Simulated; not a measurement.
# Cu3Pt, r2SCAN: a self-consistent calculation at fixed positions

Program: an electronic-structure code (development build), plane waves with its own PAW datasets. The cell is a known structure type with other elements put in, at an estimated volume. It was generated, and needn't be a real material.

## Input

Lengths are in Å, energies in eV and positions fractional. Keys for the starting density, mixing and convergence are left out.

```yaml
crystal:
  lattice:
    - [3.723433, 0.0, 0.0]
    - [0.0, 3.723433, 0.0]
    - [0.0, 0.0, 3.685162]
  atoms:
    - { symbol: Cu, position: [0.0, 0.5, 0.5] }
    - { symbol: Cu, position: [0.5, 0.0, 0.5] }
    - { symbol: Cu, position: [0.5, 0.5, 0.0] }
    - { symbol: Pt, position: [0.0, 0.0, 0.0] }
kpoints:
  mp_grid: { grid: [5, 5, 5], shift: [0.5, 0.5, 0.0] }
magnetization:
  spin_polarized: false
scf:
  occupations: { method: fermi_dirac }
  lower_state_search: "off"
hamiltonian:
  pseudopotentials: { kind: paw }
  xc: r2scan
basis:
  ecutwfc: 500
```

## Result

- Free energy: -32431.1479 eV per cell, -8107.7870 eV per atom (its zero depends on the PAW datasets)
- Energy extrapolated to zero smearing: -32431.1212 eV per cell
- Valence electrons: 75
- k-points at the start of the run: 18
- Spin: not polarised

Electrons near each atom are the smooth valence density's integral over a sphere (radii in Å: Cu 1.40, Pt 1.40). The spheres may overlap, only waves up to 11 Å⁻¹ are summed, and the values aren't ionic charges.

| Atom | Electrons |
|---|---|
| Cu 1 | 18.78 |
| Cu 2 | 18.78 |
| Cu 3 | 18.75 |
| Pt 4 | 17.10 |

Long-wave Fourier components of the smooth valence density, as its integral over the cell times exp(-iG·r), in electrons:

| h k l | d, Å | Re | Im |
|---|---|---|---|
| 0 1 0 | 3.723 | -2.97 | 0.00 |
| 1 0 0 | 3.723 | -2.97 | 0.00 |
| 0 0 1 | 3.685 | -2.99 | 0.00 |
| 1 1 0 | 2.633 | -4.19 | 0.00 |
| 1 -1 0 | 2.633 | -4.19 | 0.00 |
| 0 1 1 | 2.619 | -4.20 | 0.00 |
| 0 1 -1 | 2.619 | -4.20 | 0.00 |
| 1 0 1 | 2.619 | -4.20 | 0.00 |
| 1 0 -1 | 2.619 | -4.20 | 0.00 |
| 1 1 1 | 2.142 | 43.1 | 0.00 |
| 1 1 -1 | 2.142 | 43.1 | 0.00 |
| 1 -1 1 | 2.142 | 43.1 | 0.00 |
| 1 -1 -1 | 2.142 | 43.1 | 0.00 |
| 0 2 0 | 1.862 | 37.8 | 0.00 |

This state isn't known to be the ground state.
